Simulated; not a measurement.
# I4F4O8, a composed functional: a self-consistent calculation at fixed positions

Program: an electronic-structure code (development build), plane waves with its own PAW datasets. The cell is strained, with displaced atoms. It was generated, and needn't be a real material.

## Input

Lengths are in Å, energies in eV and positions fractional. Keys for the starting density, mixing and convergence are left out.

```yaml
crystal:
  lattice:
    - [5.698409, 0.066244, 0.034523]
    - [0.068983, 5.791539, -0.016002]
    - [0.048784, -0.021714, 7.697339]
  atoms:
    - { symbol: I, position: [0.21457, 0.595621, 0.169986] }
    - { symbol: I, position: [0.29074, 0.390793, 0.668816] }
    - { symbol: I, position: [0.697043, 0.889092, 0.83692] }
    - { symbol: I, position: [0.800116, 0.110016, 0.329829] }
    - { symbol: F, position: [0.375192, 0.326192, 0.080787] }
    - { symbol: F, position: [0.135478, 0.671896, 0.574071] }
    - { symbol: F, position: [0.870694, 0.176365, 0.913562] }
    - { symbol: F, position: [0.623875, 0.822071, 0.414796] }
    - { symbol: O, position: [0.936883, 0.453645, 0.239135] }
    - { symbol: O, position: [0.55671, 0.556411, 0.740207] }
    - { symbol: O, position: [0.43137, 0.050528, 0.759577] }
    - { symbol: O, position: [0.064056, 0.941196, 0.256295] }
    - { symbol: O, position: [0.108623, 0.66222, 0.951207] }
    - { symbol: O, position: [0.409139, 0.336466, 0.455016] }
    - { symbol: O, position: [0.602834, 0.851564, 0.041295] }
    - { symbol: O, position: [0.884023, 0.152623, 0.537603] }
kpoints:
  mp_grid: { grid: [3, 3, 3], shift: [0.5, 0.0, 0.5] }
magnetization:
  spin_polarized: false
scf:
  occupations: { method: fermi_dirac }
  lower_state_search: "off"
hamiltonian:
  pseudopotentials: { kind: paw }
  xc: { exchange: { pbe: 0.46, slater: 0.54 }, correlation: pbe }
basis:
  ecutwfc: 420
```

## Result

- Free energy: -37195.1136 eV per cell, -2324.6946 eV per atom (its zero depends on the PAW datasets)
- Energy extrapolated to zero smearing: -37195.1136 eV per cell
- Valence electrons: 144
- k-points at the start of the run: 14
- Spin: not polarised

Electrons near each atom are the smooth valence density's integral over a sphere (radii in Å: I 1.40, F 0.96, O 0.95). The spheres may overlap, only waves up to 11 Å⁻¹ are summed, and the values aren't ionic charges.

| Atom | Electrons |
|---|---|
| I 1 | 15.59 |
| I 2 | 15.55 |
| I 3 | 15.94 |
| I 4 | 15.86 |
| F 5 | 6.69 |
| F 6 | 6.65 |
| F 7 | 6.63 |
| F 8 | 6.61 |
| O 9 | 5.63 |
| O 10 | 5.63 |
| O 11 | 5.66 |
| O 12 | 5.67 |
| O 13 | 5.62 |
| O 14 | 5.67 |
| O 15 | 5.82 |
| O 16 | 5.78 |

Long-wave Fourier components of the smooth valence density, as the integral over the cell of the density times exp(-iG·r), in electrons:

| h k l | d, Å | Re | Im |
|---|---|---|---|
| 0 0 1 | 7.697 | 0.38 | -0.59 |
| 0 1 0 | 5.790 | -0.46 | -0.35 |
| 1 0 0 | 5.697 | -1.82 | -0.69 |
| 0 1 -1 | 4.640 | 0.84 | 12.3 |
| 0 1 1 | 4.614 | -0.03 | 13.1 |
| 1 0 1 | 4.607 | -0.05 | -18.8 |
| 1 0 -1 | 4.552 | -1.26 | 18.9 |
| 1 1 0 | 4.110 | 0.26 | 42.7 |
| 1 -1 0 | 4.014 | -0.38 | 44.2 |
| 0 0 2 | 3.848 | -14.0 | 1.64 |
| 1 1 1 | 3.633 | -7.44 | -16.4 |
| 1 1 -1 | 3.618 | -9.41 | 16.3 |
| 1 -1 1 | 3.578 | -6.37 | 15.4 |
| 1 -1 -1 | 3.540 | -6.83 | -13.5 |

This state isn't known to be the ground state.
